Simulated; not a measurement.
# Mo2Ga2O8, PBE: a self-consistent calculation at fixed positions

Program: an electronic-structure code (development build), plane waves with its own PAW datasets. The cell is a known structure type with other elements put in, then strained and with its atoms displaced. It was generated, and needn't be a real material.

## Input

Lengths are in Å, energies in eV and positions fractional. Keys for the starting density, mixing and convergence are left out.

```yaml
crystal:
  lattice:
    - [4.85962, 0.005587, -0.005108]
    - [0.006817, 5.943697, -0.000919]
    - [-0.052006, -0.000848, 5.13199]
  atoms:
    - { symbol: Mo, position: [0.997423, 0.192574, 0.220365] }
    - { symbol: Mo, position: [0.035678, 0.81134, 0.751395] }
    - { symbol: Ga, position: [0.519107, 0.665146, 0.246529] }
    - { symbol: Ga, position: [0.482292, 0.322568, 0.746216] }
    - { symbol: O, position: [0.221538, 0.890564, 0.045004] }
    - { symbol: O, position: [0.784156, 0.879995, 0.403609] }
    - { symbol: O, position: [0.761905, 0.100932, 0.961137] }
    - { symbol: O, position: [0.215422, 0.092249, 0.585786] }
    - { symbol: O, position: [0.250558, 0.390746, 0.080885] }
    - { symbol: O, position: [0.749188, 0.340305, 0.380504] }
    - { symbol: O, position: [0.727237, 0.627007, 0.922438] }
    - { symbol: O, position: [0.247828, 0.615956, 0.618016] }
kpoints:
  mp_grid: { grid: [4, 3, 4], shift: [0.0, 0.5, 0.5] }
magnetization:
  spin_polarized: false
scf:
  occupations: { method: fermi_dirac }
  lower_state_search: "off"
hamiltonian:
  pseudopotentials: { kind: paw }
  xc: pbe
basis:
  ecutwfc: 420
```

## Result

- Free energy: -22016.7453 eV per cell, -1834.7288 eV per atom (its zero depends on the PAW datasets)
- Energy extrapolated to zero smearing: -22016.6789 eV per cell
- Valence electrons: 102
- k-points at the start of the run: 24
- Spin: not polarised

Electrons near each atom are the smooth valence density's integral over a sphere (radii in Å: Mo 1.40, Ga 1.40, O 0.95). The spheres may overlap, only waves up to 11 Å⁻¹ are summed, and the values aren't ionic charges.

| Atom | Electrons |
|---|---|
| Mo 1 | 13.72 |
| Mo 2 | 13.60 |
| Ga 3 | 12.06 |
| Ga 4 | 11.91 |
| O 5 | 5.73 |
| O 6 | 5.60 |
| O 7 | 5.69 |
| O 8 | 5.63 |
| O 9 | 5.70 |
| O 10 | 5.77 |
| O 11 | 5.61 |
| O 12 | 5.80 |

Long-wave Fourier components of the smooth valence density, as its integral over the cell times exp(-iG·r), in electrons:

| h k l | d, Å | Re | Im |
|---|---|---|---|
| 0 1 0 | 5.944 | -0.17 | 0.01 |
| 0 0 1 | 5.132 | 5.06 | -0.46 |
| 1 0 0 | 4.859 | 2.28 | -1.93 |
| 0 1 -1 | 3.885 | 2.58 | -0.87 |
| 0 1 1 | 3.884 | -3.09 | 0.07 |
| 1 1 0 | 3.766 | 19.8 | 0.41 |
| 1 -1 0 | 3.758 | 18.1 | 0.18 |
| 1 0 -1 | 3.548 | -8.50 | 0.96 |
| 1 0 1 | 3.509 | 9.39 | -0.19 |
| 1 1 -1 | 3.049 | 27.8 | -2.36 |
| 1 -1 -1 | 3.044 | -28.4 | 3.65 |
| 1 1 1 | 3.024 | -27.3 | -0.76 |
| 1 -1 1 | 3.020 | 30.2 | 0.60 |
| 0 2 0 | 2.972 | -17.2 | -0.49 |

This state isn't known to be the ground state.
